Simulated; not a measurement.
# Ba2Ni2Sb2F2, LDA: a self-consistent calculation at fixed positions

Program: an electronic-structure code (development build), plane waves with its own PAW datasets. The cell is a known structure type with other elements put in, at an estimated volume. It was generated, and needn't be a real material.

## Input

Lengths are in Å, energies in eV and positions fractional. Keys for the starting density, mixing and convergence are left out.

```yaml
crystal:
  lattice:
    - [4.324383, 0.0, 0.0]
    - [0.0, 4.324383, 0.0]
    - [0.0, 0.0, 9.198002]
  atoms:
    - { symbol: Ba, position: [0.25, 0.25, 0.35865] }
    - { symbol: Ba, position: [0.75, 0.75, 0.64135] }
    - { symbol: Ni, position: [0.25, 0.75, 0.0], spin: 2, spin_axis: [-0.40382, 0.12925, 0.90566] }
    - { symbol: Ni, position: [0.75, 0.25, 0.0], spin: 2, spin_axis: [-0.65892, -0.36383, -0.65837] }
    - { symbol: Sb, position: [0.25, 0.25, 0.81486] }
    - { symbol: Sb, position: [0.75, 0.75, 0.18514] }
    - { symbol: F, position: [0.25, 0.75, 0.5] }
    - { symbol: F, position: [0.75, 0.25, 0.5] }
kpoints:
  mp_grid: { grid: [4, 4, 2], shift: [0.5, 0.5, 0.5] }
magnetization:
  noncollinear: true
  spin_orbit: false
scf:
  occupations: { method: fermi_dirac }
hamiltonian:
  pseudopotentials: { kind: paw }
  xc: lda
basis:
  ecutwfc: 420
```

## Result

- Free energy: -37372.2439 eV per cell, -4671.5305 eV per atom (its zero depends on the PAW datasets)
- Energy extrapolated to zero smearing: -37372.1474 eV per cell
- Valence electrons: 100
- k-points at the start of the run: 3
- Spin: spinor wavefunctions, with every site's spin moment under 0.01 μB

Electrons near each atom are the smooth valence density's integral over a sphere (radii in Å: Ba 1.40, Ni 1.38, Sb 1.40, F 0.96). The spheres may overlap, only waves up to 11 Å⁻¹ are summed, and the values aren't ionic charges.

| Atom | Electrons |
|---|---|
| Ba 1 | 7.44 |
| Ba 2 | 7.44 |
| Ni 3 | 17.26 |
| Ni 4 | 17.26 |
| Sb 5 | 13.15 |
| Sb 6 | 13.15 |
| F 7 | 6.72 |
| F 8 | 6.72 |

Long-wave Fourier components of the smooth valence density, as its integral over the cell times exp(-iG·r), in electrons:

| h k l | d, Å | Re | Im |
|---|---|---|---|
| 0 0 1 | 9.198 | 21.3 | 0.00 |
| 0 0 2 | 4.599 | 25.8 | 0.00 |
| 0 1 1 | 3.913 | 11.8 | 0.00 |
| 0 1 -1 | 3.913 | -11.8 | 0.00 |
| 1 0 1 | 3.913 | 11.8 | 0.00 |
| 1 0 -1 | 3.913 | -11.8 | 0.00 |
| 0 1 2 | 3.150 | 20.7 | 0.00 |
| 0 1 -2 | 3.150 | -20.7 | 0.00 |
| 1 0 2 | 3.150 | 20.7 | 0.00 |
| 1 0 -2 | 3.150 | -20.7 | 0.00 |
| 0 0 3 | 3.066 | 5.68 | 0.00 |
| 1 1 0 | 3.058 | 13.4 | 0.00 |
| 1 -1 0 | 3.058 | -13.4 | 0.00 |
| 1 1 1 | 2.902 | 13.2 | 0.00 |

This state isn't known to be the ground state.
